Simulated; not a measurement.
# Ba4Bi4Cd2, r2SCAN: a self-consistent calculation at fixed positions

Program: an electronic-structure code (development build), plane waves with its own PAW datasets. The cell is a known structure type with other elements put in, then strained and with its atoms displaced. It was generated, and needn't be a real material.

## Input

Lengths are in Å, energies in eV and positions fractional. Keys for the starting density, mixing and convergence are left out.

```yaml
crystal:
  lattice:
    - [-0.001912, -0.007713, 7.181166]
    - [7.24914, -3.687767, 3.592612]
    - [7.254493, 3.694538, -3.596475]
  atoms:
    - { symbol: Ba, position: [0.259182, 0.096952, 0.648756] }
    - { symbol: Ba, position: [0.671414, 0.94692, 0.311598] }
    - { symbol: Ba, position: [0.222392, 0.612422, 0.061676] }
    - { symbol: Ba, position: [0.79841, 0.332015, 0.923387] }
    - { symbol: Bi, position: [0.25463, 0.851974, 0.376563] }
    - { symbol: Bi, position: [0.665607, 0.182201, 0.578465] }
    - { symbol: Bi, position: [0.199601, 0.426988, 0.805048] }
    - { symbol: Bi, position: [0.778281, 0.611885, 0.164926] }
    - { symbol: Cd, position: [0.258658, 0.483467, 0.505759] }
    - { symbol: Cd, position: [0.800307, 0.480779, 0.517206] }
kpoints:
  mp_grid: { grid: [4, 3, 3], shift: [0.5, 0.0, 0.0] }
magnetization:
  spin_polarized: false
scf:
  occupations: { method: gaussian, width: 0.2254 }
  lower_state_search: "off"
hamiltonian:
  pseudopotentials: { kind: paw }
  xc: r2scan
basis:
  ecutwfc: 500
```

## Result

- Free energy: -90046.4830 eV per cell, -9004.6483 eV per atom (its zero depends on the PAW datasets)
- Energy extrapolated to zero smearing: -90046.4809 eV per cell
- Valence electrons: 140
- k-points at the start of the run: 18
- Spin: not polarised

Electrons near each atom are the smooth valence density's integral over a sphere (radii in Å: Ba 1.40, Bi 1.40, Cd 1.40). The spheres may overlap, only waves up to 11 Å⁻¹ are summed, and the values aren't ionic charges.

| Atom | Electrons |
|---|---|
| Ba 1 | 7.38 |
| Ba 2 | 7.35 |
| Ba 3 | 7.35 |
| Ba 4 | 7.35 |
| Bi 5 | 12.95 |
| Bi 6 | 13.03 |
| Bi 7 | 13.13 |
| Bi 8 | 13.02 |
| Cd 9 | 18.92 |
| Cd 10 | 18.87 |

Long-wave Fourier components of the smooth valence density, as its integral over the cell times exp(-iG·r), in electrons:

| h k l | d, Å | Re | Im |
|---|---|---|---|
| 0 1 1 | 7.252 | 38.9 | 0.59 |
| 0 0 1 | 6.576 | -39.6 | 0.36 |
| 0 1 0 | 6.571 | -40.6 | -6.32 |
| 1 0 -1 | 6.437 | -4.23 | 1.14 |
| 1 1 0 | 6.434 | -7.03 | 3.98 |
| 1 1 -1 | 5.150 | 5.76 | -0.65 |
| 1 0 0 | 5.139 | 3.46 | -3.02 |
| 1 0 -2 | 4.201 | -18.6 | 1.02 |
| 1 2 0 | 4.197 | 24.6 | -5.20 |
| 1 1 1 | 4.194 | -15.2 | -3.79 |
| 1 -1 -1 | 4.193 | 23.3 | 6.28 |
| 0 1 2 | 4.045 | -32.2 | -0.55 |
| 0 2 1 | 4.041 | -27.0 | -7.21 |
| 1 -1 -2 | 4.011 | -3.59 | 3.44 |

This state isn't known to be the ground state.
